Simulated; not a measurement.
# PtRb2Cl6, PBE: a self-consistent calculation at fixed positions

Program: an electronic-structure code (development build), plane waves with its own PAW datasets. The cell is strained, with displaced atoms. It was generated, and needn't be a real material.

## Input

Lengths are in Å, energies in eV and positions fractional. Keys for the starting density, mixing and convergence are left out.

```yaml
crystal:
  lattice:
    - [-0.062598, 4.910815, 4.933629]
    - [4.964485, -0.034939, 4.90597]
    - [5.005646, 4.924317, -0.076101]
  atoms:
    - { symbol: Pt, position: [0.008216, 0.990531, 0.993099] }
    - { symbol: Rb, position: [0.249097, 0.247339, 0.241737] }
    - { symbol: Rb, position: [0.7502, 0.747467, 0.751768] }
    - { symbol: Cl, position: [0.779425, 0.225168, 0.227228] }
    - { symbol: Cl, position: [0.227119, 0.768562, 0.234297] }
    - { symbol: Cl, position: [0.234569, 0.76659, 0.756276] }
    - { symbol: Cl, position: [0.763243, 0.228358, 0.762592] }
    - { symbol: Cl, position: [0.237657, 0.238444, 0.758237] }
    - { symbol: Cl, position: [0.757322, 0.760907, 0.236522] }
kpoints:
  mp_grid: { grid: [3, 3, 3], shift: [0.5, 0.5, 0.5] }
magnetization:
  spin_polarized: false
scf:
  occupations: { method: fermi_dirac }
  lower_state_search: "off"
hamiltonian:
  pseudopotentials: { kind: paw }
  xc: pbe
basis:
  ecutwfc: 420
```

## Result

- Free energy: -25545.7658 eV per cell, -2838.4184 eV per atom (its zero depends on the PAW datasets)
- Energy extrapolated to zero smearing: -25545.7658 eV per cell
- Valence electrons: 78
- k-points at the start of the run: 14
- Spin: not polarised

Electrons near each atom are the smooth valence density's integral over a sphere (radii in Å: Pt 1.40, Rb 1.40, Cl 1.28). The spheres may overlap, only waves up to 11 Å⁻¹ are summed, and the values aren't ionic charges.

| Atom | Electrons |
|---|---|
| Pt 1 | 17.14 |
| Rb 2 | 7.45 |
| Rb 3 | 7.45 |
| Cl 4 | 6.23 |
| Cl 5 | 6.27 |
| Cl 6 | 6.25 |
| Cl 7 | 6.23 |
| Cl 8 | 6.21 |
| Cl 9 | 6.20 |

Long-wave Fourier components of the smooth valence density, as its integral over the cell times exp(-iG·r), in electrons:

| h k l | d, Å | Re | Im |
|---|---|---|---|
| 0 0 1 | 5.788 | 18.7 | 0.75 |
| 1 0 0 | 5.767 | 19.1 | -0.78 |
| 0 1 0 | 5.725 | 19.1 | 0.94 |
| 1 1 1 | 5.671 | 17.3 | 0.87 |
| 0 1 1 | 5.016 | 12.8 | 0.61 |
| 1 1 0 | 4.957 | 12.6 | -0.08 |
| 1 0 1 | 4.935 | 12.7 | -0.41 |
| 1 0 -1 | 3.563 | 13.8 | -0.37 |
| 1 -1 0 | 3.526 | 14.0 | -0.98 |
| 0 1 -1 | 3.515 | 13.7 | 0.06 |
| 1 1 2 | 3.510 | 13.6 | 0.94 |
| 1 2 1 | 3.489 | 13.5 | 1.58 |
| 2 1 1 | 3.480 | 13.6 | -0.77 |
| 1 -1 -1 | 3.035 | 9.88 | -1.33 |

This state isn't known to be the ground state.
